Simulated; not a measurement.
# Ba2KCu3O7, PBE: a self-consistent calculation at fixed positions

Program: an electronic-structure code (development build), plane waves with its own PAW datasets. The cell is a crystal's, with a point defect. It was generated, and needn't be a real material.

## Input

Lengths are in Å, energies in eV and positions fractional. Keys for the starting density, mixing and convergence are left out.

```yaml
crystal:
  lattice:
    - [3.946144, 0.017909, -0.032741]
    - [0.018227, 4.094738, -0.022345]
    - [-0.099901, -0.06699, 12.085257]
  atoms:
    - { symbol: Ba, position: [0.50307, 0.500937, 0.188378] }
    - { symbol: Ba, position: [0.512469, 0.503286, 0.826144] }
    - { symbol: K, position: [0.509126, 0.479376, 0.501697] }
    - { symbol: Cu, position: [0.992954, 0.00764, 0.99925] }
    - { symbol: Cu, position: [0.008955, 0.033192, 0.361998] }
    - { symbol: Cu, position: [0.027552, 0.002883, 0.640978] }
    - { symbol: O, position: [0.018334, 0.011975, 0.156701] }
    - { symbol: O, position: [0.995272, 0.976582, 0.836104] }
    - { symbol: O, position: [0.521195, 0.003798, 0.376425] }
    - { symbol: O, position: [0.497404, 0.978409, 0.618613] }
    - { symbol: O, position: [0.964379, 0.493661, 0.370071] }
    - { symbol: O, position: [0.006094, 0.504351, 0.635514] }
    - { symbol: O, position: [0.002193, 0.498896, 0.999217] }
kpoints:
  mp_grid: { grid: [5, 5, 2], shift: [0.0, 0.0, 0.5] }
magnetization:
  spin_polarized: false
scf:
  occupations: { method: fermi_dirac, width: 0.0911 }
  lower_state_search: "off"
hamiltonian:
  pseudopotentials: { kind: paw }
  xc: pbe
total_charge: -2
basis:
  ecutwfc: 420
```

## Result

- Free energy: -37265.3475 eV per cell, -2866.5652 eV per atom (its zero depends on the PAW datasets)
- Energy extrapolated to zero smearing: -37265.2738 eV per cell
- Valence electrons: 130
- k-points at the start of the run: 25
- Spin: not polarised

Electrons near each atom are the smooth valence density's integral over a sphere (radii in Å: Ba 1.40, K 1.40, Cu 1.40, O 0.95). The spheres may overlap, only waves up to 11 Å⁻¹ are summed, and the values aren't ionic charges.

| Atom | Electrons |
|---|---|
| Ba 1 | 7.43 |
| Ba 2 | 7.42 |
| K 3 | 8.15 |
| Cu 4 | 19.01 |
| Cu 5 | 18.87 |
| Cu 6 | 18.80 |
| O 7 | 5.61 |
| O 8 | 5.60 |
| O 9 | 5.61 |
| O 10 | 5.59 |
| O 11 | 5.60 |
| O 12 | 5.58 |
| O 13 | 5.60 |

Long-wave Fourier components of the smooth valence density, as its integral over the cell times exp(-iG·r), in electrons:

| h k l | d, Å | Re | Im |
|---|---|---|---|
| 0 0 1 | 12.084 | -10.4 | 0.23 |
| 0 0 2 | 6.042 | 9.53 | 0.88 |
| 0 1 0 | 4.094 | 35.9 | -4.24 |
| 0 0 3 | 4.028 | 37.6 | 0.29 |
| 1 0 0 | 3.946 | 46.6 | -1.04 |
| 0 1 -1 | 3.891 | 1.73 | 1.75 |
| 0 1 1 | 3.865 | -6.50 | 2.60 |
| 1 0 -1 | 3.769 | 7.04 | 0.77 |
| 1 0 1 | 3.733 | 11.1 | 2.17 |
| 0 1 -2 | 3.407 | -0.97 | -0.45 |
| 0 1 2 | 3.372 | 4.77 | -1.83 |
| 1 0 -2 | 3.329 | 13.2 | 1.51 |
| 1 0 2 | 3.279 | 4.05 | 1.37 |
| 0 0 4 | 3.021 | -27.6 | 0.89 |

This state isn't known to be the ground state.
